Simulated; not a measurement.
# Pr2Te2, PBE: a self-consistent calculation at fixed positions

Program: an electronic-structure code (development build), plane waves with its own PAW datasets. The cell matches entry 1538170 of the Crystallography Open Database, at 1.015 times its volume per atom.

## Input

Lengths are in Å, energies in eV and positions fractional. Keys for the starting density, mixing and convergence are left out.

```yaml
crystal:
  lattice:
    - [0.0, 3.17417853, 3.17417853]
    - [6.34835705, 0.0, 6.34835705]
    - [3.17417853, 3.17417853, 0.0]
  atoms:
    - { symbol: Pr, position: [0.0, 0.0, 0.0] }
    - { symbol: Pr, position: [0.0, 0.5, 0.0] }
    - { symbol: Te, position: [0.5, 0.25, 0.5] }
    - { symbol: Te, position: [0.5, 0.75, 0.5] }
kpoints:
  mp_grid: { grid: [5, 3, 5], shift: [0.5, 0.0, 0.5] }
magnetization:
  spin_polarized: true
scf:
  occupations: { method: methfessel_paxton, width: 0.0127 }
hamiltonian:
  pseudopotentials: { kind: paw }
  xc: pbe
basis:
  ecutwfc: 420
```

## Result

- Free energy: -27835.1850 eV per cell, -6958.7962 eV per atom (its zero depends on the PAW datasets)
- Energy extrapolated to zero smearing: -27835.1850 eV per cell
- Valence electrons: 58
- k-points at the start of the run: 38 (the crystal's symmetry wasn't imposed)
- Spin: collinear
- Total spin moment of the cell: about 5.2 μB

Electrons near each atom are the smooth valence density's integral over a sphere (radii in Å: Pr 1.40, Te 1.40). The spheres may overlap, only waves up to 11 Å⁻¹ are summed, and the values aren't ionic charges. The spin moments are the program's own, from other spheres that don't overlap.

| Atom | Electrons | Spin moment, μB |
|---|---|---|
| Pr 1 | 10.48 | 2.39 |
| Pr 2 | 10.48 | 2.39 |
| Te 3 | 14.28 | -0.03 |
| Te 4 | 14.28 | -0.03 |

Long-wave Fourier components of the smooth valence density, as its integral over the cell times exp(-iG·r), in electrons:

| h k l | d, Å | Re | Im |
|---|---|---|---|
| 0 0 1 | 3.665 | -7.65 | 0.00 |
| 1 0 0 | 3.665 | -7.65 | 0.00 |
| 1 2 1 | 3.665 | -7.64 | 0.00 |
| 0 2 0 | 3.665 | -7.64 | 0.00 |
| 1 0 1 | 3.174 | 32.0 | 0.00 |
| 1 2 0 | 3.174 | 31.9 | 0.00 |
| 0 2 1 | 3.174 | 31.9 | 0.00 |
| 1 0 -1 | 2.244 | 20.6 | 0.00 |
| 1 2 2 | 2.244 | 20.6 | 0.00 |
| 2 2 1 | 2.244 | 20.6 | 0.00 |
| 0 2 -1 | 2.244 | 20.6 | 0.00 |
| 1 -2 0 | 2.244 | 20.6 | 0.00 |
| 1 4 1 | 2.244 | 20.6 | 0.00 |
| 2 2 2 | 1.914 | -6.72 | 0.00 |

This state isn't known to be the ground state. An open f shell has many self-consistent states, and a run often ends in a higher one.
